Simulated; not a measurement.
# Ru2O4, PBE +U: a self-consistent calculation at fixed positions

Program: an electronic-structure code (development build), plane waves with its own PAW datasets. The cell is a known structure type with other elements put in, at an estimated volume. It was generated, and needn't be a real material.

## Input

Lengths are in Å, energies in eV and positions fractional. Keys for the starting density, mixing and convergence are left out.

```yaml
crystal:
  lattice:
    - [4.62225783, 0.0, 0.0]
    - [0.0, 4.62225783, 0.0]
    - [0.0, 0.0, 3.03844893]
  atoms:
    - { symbol: Ru, position: [0.0, 0.0, 0.0], spin: 4.0 }
    - { symbol: Ru, position: [0.5, 0.5, 0.5], spin: 4.0 }
    - { symbol: O, position: [0.304, 0.304, 0.0] }
    - { symbol: O, position: [0.696, 0.696, 0.0] }
    - { symbol: O, position: [0.804, 0.196, 0.5] }
    - { symbol: O, position: [0.196, 0.804, 0.5] }
kpoints:
  mp_grid: { grid: [4, 4, 6], shift: [0.0, 0.0, 0.5] }
magnetization:
  spin_polarized: true
scf:
  occupations: { method: fermi_dirac, width: 0.0223 }
hamiltonian:
  pseudopotentials: { kind: paw }
  xc: pbe
  hubbard:
    projectors: all-electron-ortho-atomic
    sites: [{ species: Ru, l: d, u_eff: 3.81 }]
basis:
  ecutwfc: 420
```

## Result

- Free energy: -14016.8340 eV per cell, -2336.1390 eV per atom (its zero depends on the PAW datasets)
- Energy extrapolated to zero smearing: -14016.8340 eV per cell
- Valence electrons: 56
- k-points at the start of the run: 48 (the crystal's symmetry wasn't imposed)
- Spin: collinear
- Total spin moment of the cell: about 0.0 μB

Electrons near each atom are the smooth valence density's integral over a sphere (radii in Å: Ru 1.40, O 0.95). The spheres may overlap, only waves up to 11 Å⁻¹ are summed, and the values aren't ionic charges. The spin moments are the program's own, from other spheres that don't overlap.

| Atom | Electrons | Spin moment, μB |
|---|---|---|
| Ru 1 | 15.65 | -1.07 |
| Ru 2 | 15.65 | 1.07 |
| O 3 | 5.74 | 0.02 |
| O 4 | 5.74 | 0.02 |
| O 5 | 5.74 | -0.02 |
| O 6 | 5.74 | -0.02 |

Long-wave Fourier components of the smooth valence density, as its integral over the cell times exp(-iG·r), in electrons:

| h k l | d, Å | Re | Im |
|---|---|---|---|
| 1 1 0 | 3.268 | 22.3 | 0.00 |
| 1 -1 0 | 3.268 | 22.3 | 0.00 |
| 0 1 1 | 2.539 | 10.8 | 0.00 |
| 0 1 -1 | 2.539 | 10.8 | 0.00 |
| 1 0 1 | 2.539 | 10.8 | 0.00 |
| 1 0 -1 | 2.539 | 10.8 | 0.00 |
| 0 2 0 | 2.311 | 3.27 | 0.00 |
| 2 0 0 | 2.311 | 3.27 | 0.00 |
| 1 1 1 | 2.225 | -12.1 | 0.00 |
| 1 1 -1 | 2.225 | -12.1 | 0.00 |
| 1 -1 1 | 2.225 | 12.1 | 0.00 |
| 1 -1 -1 | 2.225 | 12.1 | 0.00 |
| 1 2 0 | 2.067 | 7.63 | 0.00 |
| 1 -2 0 | 2.067 | -7.63 | 0.00 |

This state isn't known to be the ground state.
